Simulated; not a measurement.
# Pt15La3, a composed functional: a self-consistent calculation at fixed positions

Program: an electronic-structure code (development build), plane waves with its own PAW datasets. The cell is a slab in vacuum. It was generated, and needn't be a real material.

## Input

Lengths are in Å, energies in eV and positions fractional. Keys for the starting density, mixing and convergence are left out.

```yaml
crystal:
  lattice:
    - [4.497016, 0.0, 0.0]
    - [0.233492, -5.413298, 0.0]
    - [0.0, 0.0, 29.51898426]
  atoms:
    - { symbol: Pt, position: [0.018813, 0.963543, 0.40314266] }
    - { symbol: Pt, position: [0.10937, 0.410666, 0.55078917] }
    - { symbol: Pt, position: [0.165829, 0.923616, 0.71204971] }
    - { symbol: Pt, position: [0.048949, 0.453891, 0.34572076] }
    - { symbol: Pt, position: [0.08631, 0.883138, 0.50617074] }
    - { symbol: Pt, position: [0.137717, 0.455849, 0.66717048] }
    - { symbol: Pt, position: [0.488617, 0.396687, 0.3028932] }
    - { symbol: Pt, position: [0.562481, 0.894144, 0.4542539] }
    - { symbol: Pt, position: [0.633717, 0.418297, 0.60586216] }
    - { symbol: Pt, position: [0.544756, 0.132089, 0.37134344] }
    - { symbol: Pt, position: [0.574984, 0.687386, 0.53791366] }
    - { symbol: Pt, position: [0.632042, 0.196349, 0.69858967] }
    - { symbol: Pt, position: [0.509503, 0.628078, 0.3755776] }
    - { symbol: Pt, position: [0.645568, 0.123987, 0.53842285] }
    - { symbol: Pt, position: [0.661073, 0.651631, 0.69046579] }
    - { symbol: La, position: [0.983676, 0.911247, 0.28795029] }
    - { symbol: La, position: [0.062582, 0.422717, 0.45251437] }
    - { symbol: La, position: [0.108557, 0.912696, 0.6216943] }
kpoints:
  mp_grid: { grid: [4, 4, 1], shift: [0.5, 0.0, 0.0] }
magnetization:
  spin_polarized: false
scf:
  occupations: { method: fermi_dirac }
  lower_state_search: "off"
hamiltonian:
  pseudopotentials: { kind: paw }
  xc: { exchange: { rpbe: 0.49, slater: 0.51 }, correlation: lyp }
efield:
  axis: 3
  dipole_correction: true
  amplitude: -0.157
basis:
  ecutwfc: 420
```

## Result

- Free energy: -203293.4671 eV per cell, -11294.0815 eV per atom (its zero depends on the PAW datasets)
- Energy extrapolated to zero smearing: -203293.1890 eV per cell
- Valence electrons: 303
- k-points at the start of the run: 8
- Spin: not polarised

Electrons near each atom are the smooth valence density's integral over a sphere (radii in Å: Pt 1.40, La 1.40). The spheres may overlap, only waves up to 11 Å⁻¹ are summed, and the values aren't ionic charges.

| Atom | Electrons |
|---|---|
| Pt 1 | 17.10 |
| Pt 2 | 17.04 |
| Pt 3 | 16.93 |
| Pt 4 | 17.23 |
| Pt 5 | 17.16 |
| Pt 6 | 17.08 |
| Pt 7 | 17.20 |
| Pt 8 | 17.08 |
| Pt 9 | 17.06 |
| Pt 10 | 17.17 |
| Pt 11 | 17.29 |
| Pt 12 | 16.92 |
| Pt 13 | 17.17 |
| Pt 14 | 17.22 |
| Pt 15 | 17.10 |
| La 16 | 8.06 |
| La 17 | 8.23 |
| La 18 | 8.27 |

Long-wave Fourier components of the smooth valence density, as its integral over the cell times exp(-iG·r), in electrons:

| h k l | d, Å | Re | Im |
|---|---|---|---|
| 0 0 1 | 29.519 | -203 | 13.7 |
| 0 0 2 | 14.759 | 15.4 | -2.12 |
| 0 0 3 | 9.840 | 68.2 | -16.8 |
| 0 0 4 | 7.380 | -14.8 | 4.70 |
| 0 0 5 | 5.904 | -49.2 | 38.8 |
| 0 1 0 | 5.413 | -8.95 | 2.25 |
| 0 1 1 | 5.324 | -1.84 | -7.78 |
| 0 1 -1 | 5.324 | 4.61 | -4.80 |
| 0 1 2 | 5.082 | 13.8 | 33.4 |
| 0 1 -2 | 5.082 | 23.1 | -2.95 |
| 0 0 6 | 4.920 | 33.2 | -69.2 |
| 0 1 3 | 4.743 | -18.1 | -58.1 |
| 0 1 -3 | 4.743 | -55.0 | 15.9 |
| 1 0 0 | 4.493 | -17.8 | 8.32 |

This state isn't known to be the ground state.
